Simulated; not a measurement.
# Hg6, a composed functional: a self-consistent calculation at fixed positions

Program: an electronic-structure code (development build), plane waves with its own PAW datasets. The cell matches entry 1527094 of the Crystallography Open Database, at 1.030 times its volume per atom.

## Input

Lengths are in Å, energies in eV and positions fractional. Keys for the starting density, mixing and convergence are left out.

```yaml
crystal:
  lattice:
    - [6.37810614, 0.0, 0.0]
    - [0.0, 6.93250454, 0.0]
    - [-2.86092799, 0.0, 6.30688261]
  atoms:
    - { symbol: Hg, position: [0.0, 0.0, 0.0] }
    - { symbol: Hg, position: [0.0, 0.5, 0.5] }
    - { symbol: Hg, position: [0.425, 0.36, 0.265] }
    - { symbol: Hg, position: [0.575, 0.86, 0.235] }
    - { symbol: Hg, position: [0.575, 0.64, 0.735] }
    - { symbol: Hg, position: [0.425, 0.14, 0.765] }
kpoints:
  mp_grid: { grid: [3, 3, 3], shift: [0.0, 0.5, 0.0] }
magnetization:
  spin_polarized: false
scf:
  occupations: { method: fermi_dirac }
  lower_state_search: "off"
hamiltonian:
  pseudopotentials: { kind: paw }
  xc:
    exchange: { pbe: { weight: 1.0, kappa: 0.99, mu: 0.2147 } }
    correlation: lyp
basis:
  ecutwfc: 420
```

## Result

- Free energy: -82779.0888 eV per cell, -13796.5148 eV per atom (its zero depends on the PAW datasets)
- Energy extrapolated to zero smearing: -82779.0888 eV per cell
- Valence electrons: 120
- k-points at the start of the run: 10
- Spin: not polarised

Electrons near each atom are the smooth valence density's integral over a sphere (radii in Å: Hg 1.40). The spheres may overlap, only waves up to 11 Å⁻¹ are summed, and the values aren't ionic charges.

| Atom | Electrons |
|---|---|
| Hg 1 | 18.46 |
| Hg 2 | 18.46 |
| Hg 3 | 18.47 |
| Hg 4 | 18.47 |
| Hg 5 | 18.47 |
| Hg 6 | 18.47 |

Long-wave Fourier components of the smooth valence density, as its integral over the cell times exp(-iG·r), in electrons:

| h k l | d, Å | Re | Im |
|---|---|---|---|
| 1 0 0 | 5.808 | -27.3 | 0.00 |
| 0 1 1 | 4.665 | 36.4 | 0.00 |
| 0 1 -1 | 4.665 | 36.4 | 0.00 |
| 1 1 0 | 4.452 | -22.3 | 0.00 |
| 1 -1 0 | 4.452 | 22.3 | 0.00 |
| 1 1 -1 | 4.342 | 9.99 | 0.00 |
| 1 -1 -1 | 4.342 | 9.99 | 0.00 |
| 0 2 0 | 3.466 | 17.5 | 0.00 |
| 1 0 -2 | 3.428 | 71.5 | 0.00 |
| 1 1 1 | 3.192 | 38.7 | 0.00 |
| 1 -1 1 | 3.192 | 38.7 | 0.00 |
| 0 0 2 | 3.153 | -25.2 | 0.00 |
| 1 1 -2 | 3.073 | 24.2 | 0.00 |
| 1 -1 -2 | 3.073 | -24.2 | 0.00 |

This state isn't known to be the ground state.
